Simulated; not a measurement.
# Os2O4, LDA with spin-orbit coupling: a self-consistent calculation at fixed positions

Program: an electronic-structure code (development build), plane waves with its own PAW datasets. The cell is strained, with displaced atoms. It was generated, and needn't be a real material.

## Input

Lengths are in Å, energies in eV and positions fractional. Keys for the starting density, mixing and convergence are left out.

```yaml
crystal:
  lattice:
    - [4.751909, 0.166812, 0.089933]
    - [0.166812, 4.548187, -0.010165]
    - [0.063626, -0.007191, 3.267236]
  atoms:
    - { symbol: Os, position: [0.979719, 0.017327, 0.037781], spin: 2, spin_axis: [0.01947, -0.0022, 0.99981] }
    - { symbol: Os, position: [0.515949, 0.507475, 0.487522], spin: 2, spin_axis: [0.01947, -0.0022, 0.99981] }
    - { symbol: O, position: [0.325849, 0.303315, 0.000329] }
    - { symbol: O, position: [0.189574, 0.815755, 0.486125] }
    - { symbol: O, position: [0.698919, 0.694429, 0.974813] }
    - { symbol: O, position: [0.779826, 0.205157, 0.498933] }
kpoints:
  mp_grid: { grid: [4, 4, 6], shift: [0.0, 0.0, 0.0] }
magnetization:
  noncollinear: true
  spin_orbit: true
scf:
  occupations: { method: fermi_dirac }
hamiltonian:
  pseudopotentials: { kind: paw_fr }
  xc: lda
basis:
  ecutwfc: 420
```

## Result

- Free energy: -24508.6620 eV per cell, -4084.7770 eV per atom (its zero depends on the PAW datasets)
- Energy extrapolated to zero smearing: -24508.6005 eV per cell
- Valence electrons: 56
- k-points at the start of the run: 96
- Spin: spinor wavefunctions, with every site's spin moment under 0.01 μB

Electrons near each atom are the smooth valence density's integral over a sphere (radii in Å: Os 1.40, O 0.95). The spheres may overlap, only waves up to 11 Å⁻¹ are summed, and the values aren't ionic charges.

| Atom | Electrons |
|---|---|
| Os 1 | 14.96 |
| Os 2 | 15.32 |
| O 3 | 5.58 |
| O 4 | 5.66 |
| O 5 | 5.64 |
| O 6 | 5.84 |

Long-wave Fourier components of the smooth valence density, as its integral over the cell times exp(-iG·r), in electrons:

| h k l | d, Å | Re | Im |
|---|---|---|---|
| 1 0 0 | 4.740 | -1.19 | 3.33 |
| 0 1 0 | 4.540 | -0.01 | -0.99 |
| 1 1 0 | 3.403 | 22.2 | -0.47 |
| 0 0 1 | 3.265 | -0.22 | -2.76 |
| 1 -1 0 | 3.167 | 20.2 | -0.29 |
| 1 0 1 | 2.739 | 9.80 | -1.44 |
| 0 1 -1 | 2.659 | 10.5 | 0.52 |
| 0 1 1 | 2.643 | 9.42 | -2.64 |
| 1 0 -1 | 2.642 | 10.5 | 1.69 |
| 1 1 1 | 2.384 | -12.3 | -1.64 |
| 2 0 0 | 2.370 | 2.24 | -0.02 |
| 1 1 -1 | 2.330 | -12.6 | 4.15 |
| 1 -1 1 | 2.309 | 12.3 | 0.96 |
| 0 2 0 | 2.270 | 1.97 | -1.36 |

This state isn't known to be the ground state.
